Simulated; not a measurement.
# H8N4W4, r2SCAN: a self-consistent calculation at fixed positions

Program: an electronic-structure code (development build), plane waves with its own PAW datasets. The cell is a known structure type with other elements put in, at an estimated volume. It was generated, and needn't be a real material.

## Input

Lengths are in Å, energies in eV and positions fractional. Keys for the starting density, mixing and convergence are left out.

```yaml
crystal:
  lattice:
    - [-4.284463, 0.0, 3.85932]
    - [4.284463, 0.0, 3.85932]
    - [0.0, 5.005961, 3.85932]
  atoms:
    - { symbol: H, position: [0.332, 0.412, 0.886] }
    - { symbol: H, position: [0.298, 0.218, 0.114] }
    - { symbol: H, position: [0.588, 0.668, 0.114] }
    - { symbol: H, position: [0.782, 0.702, 0.886] }
    - { symbol: H, position: [0.418, 0.838, 0.614] }
    - { symbol: H, position: [0.452, 0.032, 0.386] }
    - { symbol: H, position: [0.162, 0.582, 0.386] }
    - { symbol: H, position: [0.968, 0.548, 0.614] }
    - { symbol: "N", position: [0.2365, 0.2365, 0.0] }
    - { symbol: "N", position: [0.7635, 0.7635, 0.0] }
    - { symbol: "N", position: [0.5135, 0.0135, 0.5] }
    - { symbol: "N", position: [0.9865, 0.4865, 0.5] }
    - { symbol: W, position: [0.8548, 0.8548, 0.2904] }
    - { symbol: W, position: [0.1452, 0.1452, 0.7096] }
    - { symbol: W, position: [0.8952, 0.3952, 0.2096] }
    - { symbol: W, position: [0.6048, 0.1048, 0.7904] }
kpoints:
  mp_grid: { grid: [4, 4, 4], shift: [0.5, 0.5, 0.5] }
magnetization:
  spin_polarized: false
scf:
  occupations: { method: fermi_dirac, width: 0.0498 }
  lower_state_search: "off"
hamiltonian:
  pseudopotentials: { kind: paw }
  xc: r2scan
basis:
  ecutwfc: 500
```

## Result

- Free energy: -43235.8970 eV per cell, -2702.2436 eV per atom (its zero depends on the PAW datasets)
- Energy extrapolated to zero smearing: -43235.8693 eV per cell
- Valence electrons: 84
- k-points at the start of the run: 15
- Spin: not polarised

Electrons near each atom are the smooth valence density's integral over a sphere (radii in Å: H 0.66, N 1.02, W 1.40). The spheres may overlap, only waves up to 11 Å⁻¹ are summed, and the values aren't ionic charges.

| Atom | Electrons |
|---|---|
| H 1 | 1.23 |
| H 2 | 1.23 |
| H 3 | 1.23 |
| H 4 | 1.23 |
| H 5 | 1.23 |
| H 6 | 1.23 |
| H 7 | 1.23 |
| H 8 | 1.23 |
| N 9 | 5.58 |
| N 10 | 5.58 |
| N 11 | 5.58 |
| N 12 | 5.58 |
| W 13 | 12.14 |
| W 14 | 12.14 |
| W 15 | 12.14 |
| W 16 | 12.14 |

Long-wave Fourier components of the smooth valence density, as its integral over the cell times exp(-iG·r), in electrons:

| h k l | d, Å | Re | Im |
|---|---|---|---|
| 0 1 0 | 4.976 | 12.6 | -12.6 |
| 0 1 1 | 4.976 | 12.6 | 12.6 |
| 1 0 0 | 4.976 | 12.6 | 12.6 |
| 1 0 1 | 4.976 | 12.6 | -12.6 |
| 1 -1 1 | 3.255 | 9.78 | 0.00 |
| 1 -1 -1 | 3.255 | 9.78 | 0.00 |
| 1 1 0 | 3.057 | -23.2 | 0.00 |
| 1 1 2 | 3.057 | -23.2 | 0.00 |
| 0 1 2 | 2.885 | -12.2 | 12.2 |
| 0 1 -1 | 2.885 | -12.2 | -12.2 |
| 1 0 2 | 2.885 | -12.2 | -12.2 |
| 1 0 -1 | 2.885 | -12.2 | 12.2 |
| 0 2 1 | 2.868 | 11.6 | 0.00 |
| 2 0 1 | 2.868 | 11.6 | 0.00 |

This state isn't known to be the ground state.
